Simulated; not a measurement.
# Cd2Pd2, PBE: a self-consistent calculation at fixed positions

Program: an electronic-structure code (development build), plane waves with its own PAW datasets. The cell is strained, with displaced atoms. It was generated, and needn't be a real material.

## Input

Lengths are in Å, energies in eV and positions fractional. Keys for the starting density, mixing and convergence are left out.

```yaml
crystal:
  lattice:
    - [5.98658, -0.03649, 0.076668]
    - [-0.018245, 3.086362, 0.00389]
    - [0.045974, 0.004666, 3.546751]
  atoms:
    - { symbol: Cd, position: [0.980024, 0.937404, 0.03535] }
    - { symbol: Cd, position: [0.523045, 0.028198, 0.052916] }
    - { symbol: Pd, position: [0.227129, 0.45772, 0.54427], spin: 1, spin_axis: [-0.97342, 0.01166, 0.22873] }
    - { symbol: Pd, position: [0.762755, 0.3968, 0.431997], spin: 1, spin_axis: [0.79767, 0.40695, 0.44511] }
kpoints:
  mp_grid: { grid: [3, 6, 5], shift: [0.0, 0.5, 0.0] }
magnetization:
  noncollinear: true
  spin_orbit: false
scf:
  occupations: { method: fermi_dirac }
hamiltonian:
  pseudopotentials: { kind: paw }
  xc: pbe
basis:
  ecutwfc: 420
```

## Result

- Free energy: -30454.3271 eV per cell, -7613.5818 eV per atom (its zero depends on the PAW datasets)
- Energy extrapolated to zero smearing: -30454.3055 eV per cell
- Valence electrons: 76
- k-points at the start of the run: 45
- Spin: spinor wavefunctions, with every site's spin moment under 0.01 μB

Electrons near each atom are the smooth valence density's integral over a sphere (radii in Å: Cd 1.40, Pd 1.40). The spheres may overlap, only waves up to 11 Å⁻¹ are summed, and the values aren't ionic charges.

| Atom | Electrons |
|---|---|
| Cd 1 | 19.16 |
| Cd 2 | 19.07 |
| Pd 3 | 17.27 |
| Pd 4 | 17.69 |

Long-wave Fourier components of the smooth valence density, as its integral over the cell times exp(-iG·r), in electrons:

| h k l | d, Å | Re | Im |
|---|---|---|---|
| 1 0 0 | 5.985 | 3.63 | 4.91 |
| 0 0 1 | 3.546 | 4.01 | -10.0 |
| 0 1 0 | 3.086 | 5.14 | -7.53 |
| 1 0 1 | 3.086 | 7.18 | 5.59 |
| 1 0 -1 | 3.017 | -11.1 | 2.55 |
| 2 0 0 | 2.992 | 3.22 | -1.96 |
| 1 -1 0 | 2.756 | -6.37 | -1.07 |
| 1 1 0 | 2.730 | 0.52 | 11.0 |
| 0 1 1 | 2.331 | 33.7 | 4.43 |
| 0 1 -1 | 2.325 | 36.2 | 14.6 |
| 2 0 1 | 2.317 | 37.4 | -3.51 |
| 2 0 -1 | 2.258 | 34.6 | 5.09 |
| 1 -1 1 | 2.186 | -1.53 | -1.48 |
| 1 1 1 | 2.178 | -4.26 | 5.44 |

This state isn't known to be the ground state.
